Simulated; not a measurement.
# Sn2Na2As4Cs4, r2SCAN: a self-consistent calculation at fixed positions

Program: an electronic-structure code (development build), plane waves with its own PAW datasets. The cell is a known structure type with other elements put in, at an estimated volume. It was generated, and needn't be a real material.

## Input

Lengths are in Å, energies in eV and positions fractional. Keys for the starting density, mixing and convergence are left out.

```yaml
crystal:
  lattice:
    - [0.0, 0.0, 7.047523]
    - [7.218522, 0.0, 0.0]
    - [3.609261, 7.938273, -3.523761]
  atoms:
    - { symbol: Sn, position: [0.75, 0.5, 0.0] }
    - { symbol: Sn, position: [0.25, 0.5, 0.0] }
    - { symbol: Na, position: [0.25, 0.0, 0.0] }
    - { symbol: Na, position: [0.75, 0.0, 0.0] }
    - { symbol: As, position: [0.59463, 0.60684, 0.18926] }
    - { symbol: As, position: [0.40537, 0.39316, 0.81074] }
    - { symbol: As, position: [0.90537, 0.7961, 0.81074] }
    - { symbol: As, position: [0.09463, 0.2039, 0.18926] }
    - { symbol: Cs, position: [0.82584, 0.41583, 0.65168] }
    - { symbol: Cs, position: [0.17416, 0.58417, 0.34832] }
    - { symbol: Cs, position: [0.67416, 0.06751, 0.34832] }
    - { symbol: Cs, position: [0.32584, 0.93249, 0.65168] }
kpoints:
  mp_grid: { grid: [3, 3, 3], shift: [0.0, 0.0, 0.0] }
magnetization:
  spin_polarized: false
scf:
  occupations: { method: fermi_dirac }
  lower_state_search: "off"
hamiltonian:
  pseudopotentials: { kind: paw }
  xc: r2scan
basis:
  ecutwfc: 500
```

## Result

- Free energy: -57262.4115 eV per cell, -4771.8676 eV per atom (its zero depends on the PAW datasets)
- Energy extrapolated to zero smearing: -57262.3514 eV per cell
- Valence electrons: 142
- k-points at the start of the run: 8
- Spin: not polarised

Electrons near each atom are the smooth valence density's integral over a sphere (radii in Å: Sn 1.40, Na 1.40, As 1.40, Cs 1.40). The spheres may overlap, only waves up to 11 Å⁻¹ are summed, and the values aren't ionic charges.

| Atom | Electrons |
|---|---|
| Sn 1 | 12.25 |
| Sn 2 | 12.25 |
| Na 3 | 8.25 |
| Na 4 | 8.25 |
| As 5 | 14.04 |
| As 6 | 14.04 |
| As 7 | 14.04 |
| As 8 | 14.04 |
| Cs 9 | 6.70 |
| Cs 10 | 6.70 |
| Cs 11 | 6.70 |
| Cs 12 | 6.70 |

Long-wave Fourier components of the smooth valence density, as its integral over the cell times exp(-iG·r), in electrons:

| h k l | d, Å | Re | Im |
|---|---|---|---|
| 0 0 1 | 7.938 | 46.3 | 0.00 |
| 0 1 0 | 6.571 | -21.0 | 0.00 |
| 0 1 1 | 6.571 | -21.0 | 0.00 |
| 0 1 2 | 4.268 | -3.42 | 0.00 |
| 0 1 -1 | 4.268 | -3.42 | 0.00 |
| 1 1 1 | 4.256 | -27.2 | 0.00 |
| 1 1 -1 | 4.256 | 27.2 | 0.00 |
| 1 -1 0 | 4.256 | 27.2 | 0.00 |
| 1 -1 -2 | 4.256 | -27.2 | 0.00 |
| 0 0 2 | 3.969 | -6.04 | 0.00 |
| 0 2 1 | 3.609 | -20.5 | 0.00 |
| 2 0 -1 | 3.524 | 28.0 | 0.00 |
| 0 2 0 | 3.286 | 26.3 | 0.00 |
| 0 2 2 | 3.286 | 26.3 | 0.00 |

This state isn't known to be the ground state.
